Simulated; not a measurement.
# Si, PBE0: a self-consistent calculation at fixed positions

Program: an electronic-structure code (development build), plane waves with its own PAW datasets. The system is an isolated atom, molecule or cluster in a periodic box.

## Input

Lengths are in Å, energies in eV and positions fractional. Keys for the starting density, mixing and convergence are left out.

```yaml
crystal:
  lattice:
    - [10.425283, 0.0, 0.0]
    - [0.0, 10.425283, 0.0]
    - [0.0, 0.0, 10.425283]
  atoms:
    - { symbol: Si, position: [0.5, 0.5, 0.5], spin: 3.0 }
kpoints:
  mp_grid: { grid: [1, 1, 1], shift: [0, 0, 0] }
magnetization:
  spin_polarized: true
scf:
  occupations: { method: fermi_dirac }
hamiltonian:
  pseudopotentials: { kind: paw }
  xc: pbe0
basis:
  ecutwfc: 420
total_charge: -1
```

## Result

- Free energy: -634.8934 eV per cell, -634.8934 eV per atom (its zero depends on the PAW datasets)
- Energy extrapolated to zero smearing: -634.8933 eV per cell
- Valence electrons: 5
- k-points at the start of the run: 1
- Spin: collinear
- Total spin moment of the cell: about 3.0 μB

Electrons near each atom are the smooth valence density's integral over a sphere (radii in Å: Si 1.40). The spheres may overlap, only waves up to 11 Å⁻¹ are summed, and the values aren't ionic charges. The spin moments are the program's own, from other spheres that don't overlap.

| Atom | Electrons | Spin moment, μB |
|---|---|---|
| Si 1 | 2.71 | 2.98 |

Long-wave Fourier components of the smooth valence density, as its integral over the cell times exp(-iG·r), in electrons:

| h k l | d, Å | Re | Im |
|---|---|---|---|
| 0 0 1 | 10.425 | -4.24 | 0.00 |
| 0 1 0 | 10.425 | -4.24 | 0.00 |
| 1 0 0 | 10.425 | -4.24 | 0.00 |
| 0 1 1 | 7.372 | 3.64 | 0.00 |
| 0 1 -1 | 7.372 | 3.64 | 0.00 |
| 1 0 1 | 7.372 | 3.64 | 0.00 |
| 1 0 -1 | 7.372 | 3.64 | 0.00 |
| 1 1 0 | 7.372 | 3.64 | 0.00 |
| 1 -1 0 | 7.372 | 3.64 | 0.00 |
| 1 1 1 | 6.019 | -3.14 | 0.00 |
| 1 1 -1 | 6.019 | -3.14 | 0.00 |
| 1 -1 1 | 6.019 | -3.14 | 0.00 |
| 1 -1 -1 | 6.019 | -3.14 | 0.00 |
| 0 0 2 | 5.213 | 2.72 | 0.00 |

This state isn't known to be the ground state.
